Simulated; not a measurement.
# Zr6In2Cd, r2SCAN: a self-consistent calculation at fixed positions

Program: an electronic-structure code (development build), plane waves with its own PAW datasets. The cell is a known structure type with other elements put in, at an estimated volume. It was generated, and needn't be a real material.

## Input

Lengths are in Å, energies in eV and positions fractional. Keys for the starting density, mixing and convergence are left out.

```yaml
crystal:
  lattice:
    - [8.570881, 0.0, 0.0]
    - [-4.28544, 7.422603, 0.0]
    - [0.0, 0.0, 3.636135]
  atoms:
    - { symbol: Zr, position: [0.2531, 0.0, 0.5] }
    - { symbol: Zr, position: [0.7469, 0.7469, 0.5] }
    - { symbol: Zr, position: [0.0, 0.2531, 0.5] }
    - { symbol: In, position: [0.3333, 0.6667, 0.5] }
    - { symbol: In, position: [0.6667, 0.3333, 0.5] }
    - { symbol: Cd, position: [0.0, 0.0, 0.0] }
    - { symbol: Zr, position: [0.6035, 0.0, 0.0] }
    - { symbol: Zr, position: [0.3965, 0.3965, 0.0] }
    - { symbol: Zr, position: [0.0, 0.6035, 0.0] }
kpoints:
  mp_grid: { grid: [3, 3, 5], shift: [0.0, 0.0, 0.0] }
magnetization:
  spin_polarized: false
scf:
  occupations: { method: fermi_dirac }
  lower_state_search: "off"
hamiltonian:
  pseudopotentials: { kind: paw }
  xc: r2scan
basis:
  ecutwfc: 500
```

## Result

- Free energy: -44662.5350 eV per cell, -4962.5039 eV per atom (its zero depends on the PAW datasets)
- Energy extrapolated to zero smearing: -44662.3577 eV per cell
- Valence electrons: 118
- k-points at the start of the run: 12
- Spin: not polarised

Electrons near each atom are the smooth valence density's integral over a sphere (radii in Å: Zr 1.40, In 1.40, Cd 1.40). The spheres may overlap, only waves up to 11 Å⁻¹ are summed, and the values aren't ionic charges.

| Atom | Electrons |
|---|---|
| Zr 1 | 9.79 |
| Zr 2 | 9.79 |
| Zr 3 | 9.79 |
| In 4 | 11.53 |
| In 5 | 11.53 |
| Cd 6 | 19.15 |
| Zr 7 | 9.73 |
| Zr 8 | 9.73 |
| Zr 9 | 9.73 |

Long-wave Fourier components of the smooth valence density, as its integral over the cell times exp(-iG·r), in electrons:

| h k l | d, Å | Re | Im |
|---|---|---|---|
| 1 0 0 | 7.423 | 10.7 | 0.00 |
| 0 1 0 | 7.423 | 10.7 | 0.00 |
| 1 -1 0 | 7.423 | 10.7 | 0.00 |
| 1 1 0 | 4.285 | 16.4 | 1.12 |
| 2 -1 0 | 4.285 | 16.4 | -1.12 |
| 1 -2 0 | 4.285 | 16.4 | 1.12 |
| 2 0 0 | 3.711 | 10.1 | 0.00 |
| 0 2 0 | 3.711 | 10.1 | 0.00 |
| 2 -2 0 | 3.711 | 10.2 | 0.00 |
| 0 0 1 | 3.636 | -2.67 | 0.00 |
| 0 1 1 | 3.265 | 12.4 | 0.00 |
| 0 1 -1 | 3.265 | 12.4 | 0.00 |
| 1 0 1 | 3.265 | 12.4 | 0.00 |
| 1 0 -1 | 3.265 | 12.4 | 0.00 |

This state isn't known to be the ground state.
